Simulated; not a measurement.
# S4GePb3, PBE: a self-consistent calculation at fixed positions

Program: an electronic-structure code (development build), plane waves with its own PAW datasets. The cell is a known structure type with other elements put in, then strained and with its atoms displaced. It was generated, and needn't be a real material.

## Input

Lengths are in Å, energies in eV and positions fractional. Keys for the starting density, mixing and convergence are left out.

```yaml
crystal:
  lattice:
    - [-0.07086, 5.988169, -0.20537]
    - [6.136973, -0.07086, 0.026294]
    - [3.007798, 3.155935, -5.789457]
  atoms:
    - { symbol: S, position: [0.39543, 0.410903, 0.729807] }
    - { symbol: S, position: [0.612534, 0.141742, 0.253001] }
    - { symbol: S, position: [0.871325, 0.854564, 0.721792] }
    - { symbol: S, position: [0.137911, 0.591836, 0.273249] }
    - { symbol: Ge, position: [0.513989, 0.502409, 0.990418] }
    - { symbol: Pb, position: [0.990768, 0.006841, 0.988658] }
    - { symbol: Pb, position: [0.762455, 0.259619, 0.465168] }
    - { symbol: Pb, position: [0.255218, 0.750596, 0.503764] }
kpoints:
  mp_grid: { grid: [4, 4, 3], shift: [0.0, 0.5, 0.0] }
magnetization:
  spin_polarized: false
scf:
  occupations: { method: fermi_dirac }
  lower_state_search: "off"
hamiltonian:
  pseudopotentials: { kind: paw }
  xc: pbe
basis:
  ecutwfc: 420
```

## Result

- Free energy: -43620.6948 eV per cell, -5452.5868 eV per atom (its zero depends on the PAW datasets)
- Energy extrapolated to zero smearing: -43620.6517 eV per cell
- Valence electrons: 80
- k-points at the start of the run: 24
- Spin: not polarised

Electrons near each atom are the smooth valence density's integral over a sphere (radii in Å: S 1.32, Ge 1.40, Pb 1.40). The spheres may overlap, only waves up to 11 Å⁻¹ are summed, and the values aren't ionic charges.

| Atom | Electrons |
|---|---|
| S 1 | 5.41 |
| S 2 | 5.52 |
| S 3 | 5.48 |
| S 4 | 5.45 |
| Ge 5 | 12.77 |
| Pb 6 | 11.97 |
| Pb 7 | 12.23 |
| Pb 8 | 12.27 |

Long-wave Fourier components of the smooth valence density, as its integral over the cell times exp(-iG·r), in electrons:

| h k l | d, Å | Re | Im |
|---|---|---|---|
| 0 0 1 | 5.690 | -1.17 | -0.71 |
| 1 0 1 | 5.447 | -0.37 | 2.13 |
| 0 1 0 | 5.418 | -3.75 | -0.13 |
| 0 1 1 | 5.384 | -4.81 | -1.18 |
| 1 0 0 | 5.147 | -1.56 | 1.64 |
| 1 -1 0 | 4.331 | 1.43 | 1.03 |
| 1 1 1 | 4.233 | 1.69 | -0.48 |
| 1 -1 1 | 3.542 | 36.1 | 15.7 |
| 1 1 2 | 3.469 | 36.0 | -9.48 |
| 1 -1 -1 | 3.358 | 34.0 | -15.7 |
| 1 1 0 | 3.328 | 35.0 | 10.1 |
| 1 0 2 | 3.307 | -3.86 | 1.16 |
| 0 1 -1 | 3.237 | 2.14 | -0.78 |
| 0 1 2 | 3.216 | 2.63 | -0.28 |

This state isn't known to be the ground state.
